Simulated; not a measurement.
# CeZn5, PBE: a self-consistent calculation at fixed positions

Program: an electronic-structure code (development build), plane waves with its own PAW datasets. The cell is strained, with displaced atoms. It was generated, and needn't be a real material.

## Input

Lengths are in Å, energies in eV and positions fractional. Keys for the starting density, mixing and convergence are left out.

```yaml
crystal:
  lattice:
    - [5.527638, 0.023532, -0.115029]
    - [-2.743439, 4.752593, -0.010432]
    - [-0.090667, -0.061841, 4.335137]
  atoms:
    - { symbol: Ce, position: [0.958804, 0.998702, 0.988501] }
    - { symbol: Zn, position: [0.288069, 0.660866, 0.969018] }
    - { symbol: Zn, position: [0.682012, 0.328117, 0.967141] }
    - { symbol: Zn, position: [0.533367, 0.026076, 0.491119] }
    - { symbol: Zn, position: [0.413942, 0.436452, 0.481187] }
    - { symbol: Zn, position: [0.023111, 0.526562, 0.497224] }
kpoints:
  mp_grid: { grid: [4, 4, 4], shift: [0.0, 0.5, 0.5] }
magnetization:
  spin_polarized: false
scf:
  occupations: { method: fermi_dirac }
  lower_state_search: "off"
hamiltonian:
  pseudopotentials: { kind: paw }
  xc: pbe
basis:
  ecutwfc: 420
```

## Result

- Free energy: -23171.7246 eV per cell, -3861.9541 eV per atom (its zero depends on the PAW datasets)
- Energy extrapolated to zero smearing: -23171.5861 eV per cell
- Valence electrons: 72
- k-points at the start of the run: 32
- Spin: not polarised

Electrons near each atom are the smooth valence density's integral over a sphere (radii in Å: Ce 1.40, Zn 1.40). The spheres may overlap, only waves up to 11 Å⁻¹ are summed, and the values aren't ionic charges.

| Atom | Electrons |
|---|---|
| Ce 1 | 9.29 |
| Zn 2 | 11.35 |
| Zn 3 | 11.33 |
| Zn 4 | 11.31 |
| Zn 5 | 11.26 |
| Zn 6 | 11.39 |

Long-wave Fourier components of the smooth valence density, as its integral over the cell times exp(-iG·r), in electrons:

| h k l | d, Å | Re | Im |
|---|---|---|---|
| 1 0 0 | 4.795 | -7.68 | -3.22 |
| 0 1 0 | 4.763 | -11.8 | -4.27 |
| 1 -1 0 | 4.763 | -16.0 | 2.89 |
| 0 0 1 | 4.331 | -3.06 | 2.59 |
| 1 0 -1 | 3.297 | 7.38 | 4.35 |
| 0 1 -1 | 3.250 | 4.84 | 3.88 |
| 1 -1 -1 | 3.239 | 2.31 | 1.52 |
| 1 -1 1 | 3.170 | 2.73 | -3.14 |
| 0 1 1 | 3.160 | 3.99 | 2.31 |
| 1 0 1 | 3.136 | 5.86 | 5.00 |
| 1 1 0 | 2.762 | 8.96 | 15.0 |
| 2 -1 0 | 2.762 | 11.6 | -1.96 |
| 1 -2 0 | 2.744 | 11.5 | 3.92 |
| 2 0 0 | 2.397 | 8.24 | 0.59 |

This state isn't known to be the ground state.
